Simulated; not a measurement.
# Yb2In10Co2, PBE: a self-consistent calculation at fixed positions

Program: an electronic-structure code (development build), plane waves with its own PAW datasets. The cell is a slab in vacuum. It was generated, and needn't be a real material.

## Input

Lengths are in Å, energies in eV and positions fractional. Keys for the starting density, mixing and convergence are left out.

```yaml
crystal:
  lattice:
    - [7.543251, 0.0, 0.0]
    - [-0.01426, -4.62967, 0.0]
    - [0.0, 0.0, 20.81892]
  atoms:
    - { symbol: Yb, position: [0.985493, 0.957894, 0.053273] }
    - { symbol: Yb, position: [0.987014, 0.978721, 0.274902] }
    - { symbol: In, position: [0.000365, 0.488455, 0.163761] }
    - { symbol: In, position: [0.000328, 0.501028, 0.387809] }
    - { symbol: In, position: [0.286517, 0.974327, 0.168841] }
    - { symbol: In, position: [0.293504, 0.010473, 0.387723] }
    - { symbol: In, position: [0.309078, 0.480079, 0.056112] }
    - { symbol: In, position: [0.300044, 0.465091, 0.281122] }
    - { symbol: In, position: [0.688683, 0.985534, 0.166648] }
    - { symbol: In, position: [0.683395, 0.008293, 0.389894] }
    - { symbol: In, position: [0.670209, 0.464795, 0.043635] }
    - { symbol: In, position: [0.692239, 0.494161, 0.267911] }
    - { symbol: Co, position: [0.490042, 0.975523, 0.057893] }
    - { symbol: Co, position: [0.499778, 0.997463, 0.275528] }
kpoints:
  mp_grid: { grid: [3, 4, 1], shift: [0.5, 0.5, 0.0] }
magnetization:
  spin_polarized: false
scf:
  occupations: { method: fermi_dirac }
  lower_state_search: "off"
hamiltonian:
  pseudopotentials: { kind: paw }
  xc: pbe
basis:
  ecutwfc: 420
```

## Result

- Free energy: -93820.1388 eV per cell, -6701.4385 eV per atom (its zero depends on the PAW datasets)
- Energy extrapolated to zero smearing: -93819.9119 eV per cell
- Valence electrons: 212
- k-points at the start of the run: 6
- Spin: not polarised

Electrons near each atom are the smooth valence density's integral over a sphere (radii in Å: Yb 1.40, In 1.40, Co 1.39). The spheres may overlap, only waves up to 11 Å⁻¹ are summed, and the values aren't ionic charges.

| Atom | Electrons |
|---|---|
| Yb 1 | 21.98 |
| Yb 2 | 22.07 |
| In 3 | 11.50 |
| In 4 | 11.38 |
| In 5 | 11.49 |
| In 6 | 11.40 |
| In 7 | 11.52 |
| In 8 | 11.50 |
| In 9 | 11.51 |
| In 10 | 11.36 |
| In 11 | 11.50 |
| In 12 | 11.51 |
| Co 13 | 16.43 |
| Co 14 | 16.57 |

Long-wave Fourier components of the smooth valence density, as its integral over the cell times exp(-iG·r), in electrons:

| h k l | d, Å | Re | Im |
|---|---|---|---|
| 0 0 1 | 20.819 | 42.1 | -145 |
| 0 0 2 | 10.409 | -22.9 | -15.6 |
| 1 0 0 | 7.543 | 2.67 | 0.79 |
| 1 0 1 | 7.092 | -3.71 | -1.72 |
| 1 0 -1 | 7.092 | -3.65 | 4.65 |
| 0 0 3 | 6.940 | 43.1 | -26.9 |
| 1 0 2 | 6.108 | -2.05 | 1.40 |
| 1 0 -2 | 6.108 | -2.86 | -1.54 |
| 0 0 4 | 5.205 | 13.1 | -50.8 |
| 1 0 3 | 5.107 | -7.84 | -1.44 |
| 1 0 -3 | 5.107 | -1.24 | 2.24 |
| 0 1 0 | 4.630 | 48.8 | 5.04 |
| 0 1 1 | 4.519 | 10.3 | -29.6 |
| 0 1 -1 | 4.519 | 4.85 | 40.5 |

This state isn't known to be the ground state.
